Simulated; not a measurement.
# LiRhO6, r2SCAN: a self-consistent calculation at fixed positions

Program: an electronic-structure code (development build), plane waves with its own PAW datasets. The cell is a known structure type with other elements put in, at an estimated volume. It was generated, and needn't be a real material.

## Input

Lengths are in Å, energies in eV and positions fractional. Keys for the starting density, mixing and convergence are left out.

```yaml
crystal:
  lattice:
    - [2.316489, 4.012273, 0.0]
    - [-2.316489, 4.012273, 0.0]
    - [0.0, -2.674849, 4.171007]
  atoms:
    - { symbol: Li, position: [0.5, 0.5, 0.5] }
    - { symbol: Rh, position: [0.0, 0.0, 0.0] }
    - { symbol: O, position: [0.2352, 0.8902, 0.7615] }
    - { symbol: O, position: [0.6361, 0.2352, 0.7615] }
    - { symbol: O, position: [0.8902, 0.6361, 0.7615] }
    - { symbol: O, position: [0.7648, 0.1098, 0.2385] }
    - { symbol: O, position: [0.3639, 0.7648, 0.2385] }
    - { symbol: O, position: [0.1098, 0.3639, 0.2385] }
kpoints:
  mp_grid: { grid: [5, 5, 4], shift: [0.0, 0.0, 0.0] }
magnetization:
  spin_polarized: false
scf:
  occupations: { method: fermi_dirac }
  lower_state_search: "off"
hamiltonian:
  pseudopotentials: { kind: paw }
  xc: r2scan
basis:
  ecutwfc: 500
```

## Result

- Free energy: -10012.0785 eV per cell, -1251.5098 eV per atom (its zero depends on the PAW datasets)
- Energy extrapolated to zero smearing: -10011.9181 eV per cell
- Valence electrons: 56
- k-points at the start of the run: 51
- Spin: not polarised

Electrons near each atom are the smooth valence density's integral over a sphere (radii in Å: Li 1.40, Rh 1.40, O 0.95). The spheres may overlap, only waves up to 11 Å⁻¹ are summed, and the values aren't ionic charges.

| Atom | Electrons |
|---|---|
| Li 1 | 4.88 |
| Rh 2 | 20.10 |
| O 3 | 5.65 |
| O 4 | 5.65 |
| O 5 | 5.65 |
| O 6 | 5.65 |
| O 7 | 5.65 |
| O 8 | 5.65 |

Long-wave Fourier components of the smooth valence density, as its integral over the cell times exp(-iG·r), in electrons:

| h k l | d, Å | Re | Im |
|---|---|---|---|
| 0 0 1 | 4.171 | 12.6 | 0.00 |
| 0 1 0 | 3.821 | 12.0 | 0.00 |
| 1 0 0 | 3.821 | 12.0 | 0.00 |
| 1 1 -1 | 3.821 | 12.0 | 0.00 |
| 0 1 -1 | 3.377 | 17.0 | 0.00 |
| 1 0 -1 | 3.377 | 17.0 | 0.00 |
| 1 1 0 | 3.377 | 17.0 | 0.00 |
| 0 1 1 | 2.467 | 7.43 | 0.00 |
| 1 0 1 | 2.467 | 7.43 | 0.00 |
| 1 1 -2 | 2.467 | 7.43 | 0.00 |
| 1 -1 0 | 2.317 | -0.29 | 0.00 |
| 1 2 -1 | 2.317 | -0.29 | 0.00 |
| 2 1 -1 | 2.317 | -0.29 | 0.00 |
| 0 1 -2 | 2.123 | 4.62 | 0.00 |

This state isn't known to be the ground state.
